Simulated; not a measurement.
# Dy4Pt4Si4, PBE: a self-consistent calculation at fixed positions

Program: an electronic-structure code (development build), plane waves with its own PAW datasets. The cell is strained, with displaced atoms. It was generated, and needn't be a real material.

## Input

Lengths are in Å, energies in eV and positions fractional. Keys for the starting density, mixing and convergence are left out.

```yaml
crystal:
  lattice:
    - [6.951842, -0.103701, -0.022523]
    - [-0.063448, 4.233471, -0.002164]
    - [-0.024049, -0.003776, 7.412471]
  atoms:
    - { symbol: Dy, position: [0.004716, 0.267826, 0.684638] }
    - { symbol: Dy, position: [0.484519, 0.743977, 0.198332] }
    - { symbol: Dy, position: [0.510708, 0.253563, 0.810566] }
    - { symbol: Dy, position: [0.972796, 0.734361, 0.286746] }
    - { symbol: Pt, position: [0.192144, 0.259175, 0.06486] }
    - { symbol: Pt, position: [0.298771, 0.761302, 0.586252] }
    - { symbol: Pt, position: [0.658871, 0.240633, 0.407183] }
    - { symbol: Pt, position: [0.80012, 0.762383, 0.913595] }
    - { symbol: Si, position: [0.321284, 0.232337, 0.435593] }
    - { symbol: Si, position: [0.155181, 0.738865, 0.927447] }
    - { symbol: Si, position: [0.797201, 0.270954, 0.0494] }
    - { symbol: Si, position: [0.700574, 0.771709, 0.578074] }
kpoints:
  mp_grid: { grid: [3, 4, 3], shift: [0.5, 0.5, 0.5] }
magnetization:
  spin_polarized: false
scf:
  occupations: { method: fermi_dirac }
  lower_state_search: "off"
hamiltonian:
  pseudopotentials: { kind: paw }
  xc: pbe
basis:
  ecutwfc: 420
```

## Result

- Free energy: -95054.3984 eV per cell, -7921.1999 eV per atom (its zero depends on the PAW datasets)
- Energy extrapolated to zero smearing: -95052.9184 eV per cell
- Valence electrons: 168
- k-points at the start of the run: 18
- Spin: not polarised

Electrons near each atom are the smooth valence density's integral over a sphere (radii in Å: Dy 1.40, Pt 1.40, Si 1.40). The spheres may overlap, only waves up to 11 Å⁻¹ are summed, and the values aren't ionic charges.

| Atom | Electrons |
|---|---|
| Dy 1 | 18.02 |
| Dy 2 | 18.02 |
| Dy 3 | 18.05 |
| Dy 4 | 17.98 |
| Pt 5 | 17.23 |
| Pt 6 | 17.20 |
| Pt 7 | 17.25 |
| Pt 8 | 17.37 |
| Si 9 | 3.82 |
| Si 10 | 3.81 |
| Si 11 | 3.79 |
| Si 12 | 3.57 |

Long-wave Fourier components of the smooth valence density, as its integral over the cell times exp(-iG·r), in electrons:

| h k l | d, Å | Re | Im |
|---|---|---|---|
| 0 0 1 | 7.412 | 2.66 | 0.73 |
| 1 0 0 | 6.949 | -2.69 | 0.98 |
| 1 0 -1 | 5.086 | -0.18 | -1.57 |
| 1 0 1 | 5.053 | 3.10 | 3.42 |
| 0 1 0 | 4.232 | -2.01 | -0.05 |
| 0 0 2 | 3.706 | -14.4 | -0.30 |
| 0 1 -1 | 3.677 | -27.5 | -0.51 |
| 0 1 1 | 3.673 | 24.8 | 1.57 |
| 1 -1 0 | 3.663 | -1.31 | -1.90 |
| 1 1 0 | 3.567 | -4.75 | 4.16 |
| 2 0 0 | 3.475 | 16.2 | -0.67 |
| 1 -1 -1 | 3.288 | 34.8 | 1.66 |
| 1 -1 1 | 3.281 | 31.6 | 0.92 |
| 1 0 -2 | 3.279 | 35.9 | 2.58 |

This state isn't known to be the ground state.
